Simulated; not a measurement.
# S4Br4Hf4, r2SCAN: a self-consistent calculation at fixed positions

Program: an electronic-structure code (development build), plane waves with its own PAW datasets. The cell is a known structure type with other elements put in, at an estimated volume. It was generated, and needn't be a real material.

## Input

Lengths are in Å, energies in eV and positions fractional. Keys for the starting density, mixing and convergence are left out.

```yaml
crystal:
  lattice:
    - [8.012934, 0.0, 0.0]
    - [0.0, 9.478714, 0.0]
    - [0.0, 0.0, 3.859889]
  atoms:
    - { symbol: S, position: [0.825, 0.08, 0.25] }
    - { symbol: S, position: [0.175, 0.92, 0.75] }
    - { symbol: S, position: [0.325, 0.42, 0.25] }
    - { symbol: S, position: [0.675, 0.58, 0.75] }
    - { symbol: Br, position: [0.515, 0.835, 0.25] }
    - { symbol: Br, position: [0.485, 0.165, 0.75] }
    - { symbol: Br, position: [0.015, 0.665, 0.25] }
    - { symbol: Br, position: [0.985, 0.335, 0.75] }
    - { symbol: Hf, position: [0.12, 0.145, 0.25] }
    - { symbol: Hf, position: [0.88, 0.855, 0.75] }
    - { symbol: Hf, position: [0.62, 0.355, 0.25] }
    - { symbol: Hf, position: [0.38, 0.645, 0.75] }
kpoints:
  mp_grid: { grid: [3, 2, 5], shift: [0.5, 0.0, 0.5] }
magnetization:
  spin_polarized: false
scf:
  occupations: { method: fermi_dirac, width: 0.0569 }
  lower_state_search: "off"
hamiltonian:
  pseudopotentials: { kind: paw }
  xc: r2scan
basis:
  ecutwfc: 500
```

## Result

- Free energy: -77739.1964 eV per cell, -6478.2664 eV per atom (its zero depends on the PAW datasets)
- Energy extrapolated to zero smearing: -77739.1526 eV per cell
- Valence electrons: 156
- k-points at the start of the run: 12
- Spin: not polarised

Electrons near each atom are the smooth valence density's integral over a sphere (radii in Å: S 1.32, Br 1.40, Hf 1.40). The spheres may overlap, only waves up to 11 Å⁻¹ are summed, and the values aren't ionic charges.

| Atom | Electrons |
|---|---|
| S 1 | 5.37 |
| S 2 | 5.37 |
| S 3 | 5.37 |
| S 4 | 5.37 |
| Br 5 | 6.12 |
| Br 6 | 6.12 |
| Br 7 | 6.12 |
| Br 8 | 6.12 |
| Hf 9 | 23.69 |
| Hf 10 | 23.69 |
| Hf 11 | 23.69 |
| Hf 12 | 23.69 |

Long-wave Fourier components of the smooth valence density, as its integral over the cell times exp(-iG·r), in electrons:

| h k l | d, Å | Re | Im |
|---|---|---|---|
| 1 1 0 | 6.119 | 37.7 | 0.00 |
| 1 -1 0 | 6.119 | 37.7 | 0.00 |
| 0 2 0 | 4.739 | -21.3 | 0.00 |
| 1 2 0 | 4.079 | -43.2 | 0.00 |
| 1 -2 0 | 4.079 | 43.2 | 0.00 |
| 2 0 0 | 4.006 | 13.3 | 0.00 |
| 2 1 0 | 3.690 | -53.2 | 0.00 |
| 2 -1 0 | 3.690 | 53.2 | 0.00 |
| 0 1 1 | 3.575 | -53.7 | 0.00 |
| 0 1 -1 | 3.575 | 53.7 | 0.00 |
| 1 1 1 | 3.265 | -20.4 | 0.00 |
| 1 1 -1 | 3.265 | 20.4 | 0.00 |
| 1 -1 1 | 3.265 | -20.4 | 0.00 |
| 1 -1 -1 | 3.265 | 20.4 | 0.00 |

This state isn't known to be the ground state.
